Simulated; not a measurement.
# Cl11Hf2VNa, r2SCAN: a self-consistent calculation at fixed positions

Program: an electronic-structure code (development build), plane waves with its own PAW datasets. The cell is a known structure type with other elements put in, then strained and with its atoms displaced. It was generated, and needn't be a real material.

## Input

Lengths are in Å, energies in eV and positions fractional. Keys for the starting density, mixing and convergence are left out.

```yaml
crystal:
  lattice:
    - [5.643558, 4.232849, -0.000941]
    - [5.593824, -4.165852, 0.025079]
    - [4.182018, 0.051787, -8.523995]
  atoms:
    - { symbol: Cl, position: [0.265254, 0.264739, 0.894946] }
    - { symbol: Cl, position: [0.728152, 0.737287, 0.113606] }
    - { symbol: Hf, position: [0.495545, 0.511299, 0.769025] }
    - { symbol: Hf, position: [0.496993, 0.502248, 0.227955] }
    - { symbol: V, position: [0.999694, 0.998721, 0.499218] }
    - { symbol: Cl, position: [0.505854, 0.509244, 0.501682] }
    - { symbol: Cl, position: [0.224464, 0.798408, 0.691613] }
    - { symbol: Cl, position: [0.201213, 0.775588, 0.303767] }
    - { symbol: Cl, position: [0.780276, 0.182883, 0.309462] }
    - { symbol: Cl, position: [0.807408, 0.215893, 0.693029] }
    - { symbol: Cl, position: [0.335775, 0.668273, 0.996956] }
    - { symbol: Cl, position: [0.667949, 0.331302, 0.00656] }
    - { symbol: Na, position: [0.997899, 0.005167, 0.992981] }
    - { symbol: Cl, position: [0.250752, 0.247551, 0.353423] }
    - { symbol: Cl, position: [0.742945, 0.758317, 0.647506] }
kpoints:
  mp_grid: { grid: [3, 3, 2], shift: [0.0, 0.0, 0.5] }
magnetization:
  spin_polarized: false
scf:
  occupations: { method: cold, width: 0.0501 }
  lower_state_search: "off"
hamiltonian:
  pseudopotentials: { kind: paw }
  xc: r2scan
basis:
  ecutwfc: 500
```

## Result

- Free energy: -47816.3678 eV per cell, -3187.7579 eV per atom (its zero depends on the PAW datasets)
- Energy extrapolated to zero smearing: -47816.3655 eV per cell
- Valence electrons: 151
- k-points at the start of the run: 9
- Spin: not polarised

Electrons near each atom are the smooth valence density's integral over a sphere (radii in Å: Cl 1.28, Hf 1.40, V 1.40, Na 1.40). The spheres may overlap, only waves up to 11 Å⁻¹ are summed, and the values aren't ionic charges.

| Atom | Electrons |
|---|---|
| Cl 1 | 6.27 |
| Cl 2 | 6.29 |
| Hf 3 | 23.81 |
| Hf 4 | 23.81 |
| V 5 | 11.66 |
| Cl 6 | 6.31 |
| Cl 7 | 6.29 |
| Cl 8 | 6.28 |
| Cl 9 | 6.25 |
| Cl 10 | 6.25 |
| Cl 11 | 6.33 |
| Cl 12 | 6.31 |
| Na 13 | 8.19 |
| Cl 14 | 6.26 |
| Cl 15 | 6.27 |

Long-wave Fourier components of the smooth valence density, as its integral over the cell times exp(-iG·r), in electrons:

| h k l | d, Å | Re | Im |
|---|---|---|---|
| 0 0 1 | 8.533 | 2.16 | 0.03 |
| 1 0 0 | 6.482 | -34.6 | -0.81 |
| 0 1 0 | 6.432 | -32.8 | 2.38 |
| 1 0 1 | 6.066 | -13.1 | -0.16 |
| 0 1 1 | 5.987 | -15.1 | -0.47 |
| 1 1 1 | 5.538 | 1.65 | 0.34 |
| 1 1 0 | 5.050 | 77.8 | -1.22 |
| 1 0 -1 | 4.570 | -9.78 | -0.78 |
| 0 1 -1 | 4.569 | -8.34 | -0.65 |
| 1 1 2 | 4.325 | -25.5 | -0.58 |
| 0 0 2 | 4.266 | -23.2 | -0.53 |
| 1 -1 0 | 4.199 | 60.5 | 4.96 |
| 1 0 2 | 4.151 | 61.6 | 2.97 |
| 0 1 2 | 4.113 | 60.3 | -0.78 |

This state isn't known to be the ground state.
